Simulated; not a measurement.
# Zn2C2Sb6, HSE06: a self-consistent calculation at fixed positions

Program: an electronic-structure code (development build), plane waves with its own PAW datasets. The cell is a known structure type with other elements put in, at an estimated volume. It was generated, and needn't be a real material.

## Input

Lengths are in Å, energies in eV and positions fractional. Keys for the starting density, mixing and convergence are left out.

```yaml
crystal:
  lattice:
    - [6.365226, 0.0, 0.0]
    - [-3.182613, 5.512457, 0.0]
    - [-3.182613, 1.837486, 6.851606]
  atoms:
    - { symbol: Zn, position: [0.0, 0.0, 0.0] }
    - { symbol: Zn, position: [0.5, 0.5, 0.5] }
    - { symbol: C, position: [0.25, 0.75, 0.75] }
    - { symbol: C, position: [0.75, 0.25, 0.25] }
    - { symbol: Sb, position: [0.5264, 0.75, 0.75] }
    - { symbol: Sb, position: [0.25, 0.0264, 0.75] }
    - { symbol: Sb, position: [0.9736, 0.4736, 0.75] }
    - { symbol: Sb, position: [0.4736, 0.25, 0.25] }
    - { symbol: Sb, position: [0.75, 0.9736, 0.25] }
    - { symbol: Sb, position: [0.0264, 0.5264, 0.25] }
kpoints:
  mp_grid: { grid: [2, 2, 2], shift: [0, 0, 0] }
magnetization:
  spin_polarized: false
scf:
  occupations: { method: cold, width: 0.2214 }
hamiltonian:
  pseudopotentials: { kind: paw }
  xc: hse06
total_charge: -2
basis:
  ecutwfc: 420
```

## Result

The hybrid ran on the mesh above. Its free energy and density were then corrected to a 4×4×3 mesh, by adding the change that a PBE run showed between the two meshes.

- Free energy: -46037.2333 eV per cell, -4603.7233 eV per atom (its zero depends on the PAW datasets)
- Valence electrons: 124
- k-points at the start of the run: 4
- Spin: not polarised

Electrons near each atom are the smooth valence density's integral over a sphere (radii in Å: Zn 1.40, C 1.06, Sb 1.40). The spheres may overlap, only waves up to 11 Å⁻¹ are summed, and the values aren't ionic charges.

| Atom | Electrons |
|---|---|
| Zn 1 | 11.16 |
| Zn 2 | 11.16 |
| C 3 | 4.94 |
| C 4 | 4.94 |
| Sb 5 | 13.69 |
| Sb 6 | 13.69 |
| Sb 7 | 13.69 |
| Sb 8 | 13.69 |
| Sb 9 | 13.69 |
| Sb 10 | 13.69 |

Long-wave Fourier components of the smooth valence density, as its integral over the cell times exp(-iG·r), in electrons:

| h k l | d, Å | Re | Im |
|---|---|---|---|
| 0 1 1 | 4.858 | -2.02 | 0.00 |
| 1 -1 0 | 4.858 | -2.01 | 0.00 |
| 1 0 -1 | 4.858 | -2.02 | 0.00 |
| 0 1 -1 | 3.759 | 38.4 | 0.00 |
| 1 0 1 | 3.759 | 38.4 | 0.00 |
| 1 -1 -2 | 3.759 | 38.4 | 0.00 |
| 0 0 2 | 3.426 | -46.3 | 0.00 |
| 1 -2 -1 | 3.183 | -0.99 | 0.00 |
| 2 -1 -1 | 3.183 | -0.99 | 0.00 |
| 1 1 0 | 3.183 | -1.00 | 0.00 |
| 1 1 1 | 2.886 | 39.6 | 0.00 |
| 1 1 -1 | 2.886 | -39.6 | 0.00 |
| 1 -2 0 | 2.886 | 39.6 | 0.00 |
| 1 -2 -2 | 2.886 | -39.6 | 0.00 |

This state isn't known to be the ground state.
